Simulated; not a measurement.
# Ni8Sm4, r2SCAN: a self-consistent calculation at fixed positions

Program: an electronic-structure code (development build), plane waves with its own PAW datasets. The cell matches entry 1522577 of the Crystallography Open Database, at 1.039 times its volume per atom.

## Input

Lengths are in Å, energies in eV and positions fractional. Keys for the starting density, mixing and convergence are left out.

```yaml
crystal:
  lattice:
    - [0.0, 7.31340411, 7.31340411]
    - [3.65670206, 0.0, 3.65670206]
    - [3.65670206, 3.65670206, 0.0]
  atoms:
    - { symbol: Ni, position: [0.3125, 0.625, 0.625], spin: 2.0 }
    - { symbol: Ni, position: [0.8125, 0.625, 0.625], spin: 2.0 }
    - { symbol: Ni, position: [0.0625, 0.625, 0.625], spin: 2.0 }
    - { symbol: Ni, position: [0.5625, 0.625, 0.625], spin: 2.0 }
    - { symbol: Ni, position: [0.3125, 0.625, 0.125], spin: 2.0 }
    - { symbol: Ni, position: [0.8125, 0.625, 0.125], spin: 2.0 }
    - { symbol: Ni, position: [0.3125, 0.125, 0.625], spin: 2.0 }
    - { symbol: Ni, position: [0.8125, 0.125, 0.625], spin: 2.0 }
    - { symbol: Sm, position: [0.0, 0.0, 0.0], spin: 5.0 }
    - { symbol: Sm, position: [0.5, 0.0, 0.0], spin: 5.0 }
    - { symbol: Sm, position: [0.125, 0.25, 0.25], spin: 5.0 }
    - { symbol: Sm, position: [0.625, 0.25, 0.25], spin: 5.0 }
kpoints:
  mp_grid: { grid: [2, 4, 4], shift: [0.0, 0.0, 0.0] }
magnetization:
  spin_polarized: true
scf:
  occupations: { method: fermi_dirac }
hamiltonian:
  pseudopotentials: { kind: paw }
  xc: r2scan
basis:
  ecutwfc: 500
```

## Result

- Free energy: -79797.9146 eV per cell, -6649.8262 eV per atom (its zero depends on the PAW datasets)
- Energy extrapolated to zero smearing: -79797.6646 eV per cell
- Valence electrons: 208
- k-points at the start of the run: 20 (the crystal's symmetry wasn't imposed)
- Spin: collinear

Electrons near each atom are the smooth valence density's integral over a sphere (radii in Å: Ni 1.38, Sm 1.40). The spheres may overlap, only waves up to 11 Å⁻¹ are summed, and the values aren't ionic charges. The spin moments are the program's own, from other spheres that don't overlap.

| Atom | Electrons | Spin moment, μB |
|---|---|---|
| Ni 1 | 17.68 | -0.29 |
| Ni 2 | 17.68 | -0.29 |
| Ni 3 | 17.68 | -0.30 |
| Ni 4 | 17.68 | -0.30 |
| Ni 5 | 17.68 | -0.28 |
| Ni 6 | 17.68 | -0.28 |
| Ni 7 | 17.68 | -0.28 |
| Ni 8 | 17.68 | -0.28 |
| Sm 9 | 13.91 | 5.60 |
| Sm 10 | 13.91 | 5.60 |
| Sm 11 | 13.91 | 5.60 |
| Sm 12 | 13.91 | 5.60 |

Long-wave Fourier components of the smooth valence density, as its integral over the cell times exp(-iG·r), in electrons:

| h k l | d, Å | Re | Im |
|---|---|---|---|
| 0 1 0 | 4.222 | -21.3 | 21.3 |
| 0 0 1 | 4.222 | -21.3 | 21.3 |
| 2 1 1 | 4.222 | -21.3 | -21.3 |
| 2 0 0 | 4.222 | -21.3 | 21.3 |
| 0 1 -1 | 2.586 | 29.6 | 0.00 |
| 2 2 1 | 2.586 | 29.6 | 0.00 |
| 2 1 2 | 2.586 | 29.6 | 0.00 |
| 2 -1 0 | 2.586 | 29.6 | 0.00 |
| 2 0 -1 | 2.586 | 29.6 | 0.00 |
| 4 1 1 | 2.586 | 29.6 | 0.00 |
| 2 2 2 | 2.205 | 44.1 | -44.1 |
| 0 2 1 | 2.205 | 44.0 | 44.0 |
| 0 1 2 | 2.205 | 44.0 | 44.0 |
| 2 0 2 | 2.205 | 44.1 | 44.1 |

This state isn't known to be the ground state. An open f shell has many self-consistent states, and a run often ends in a higher one.
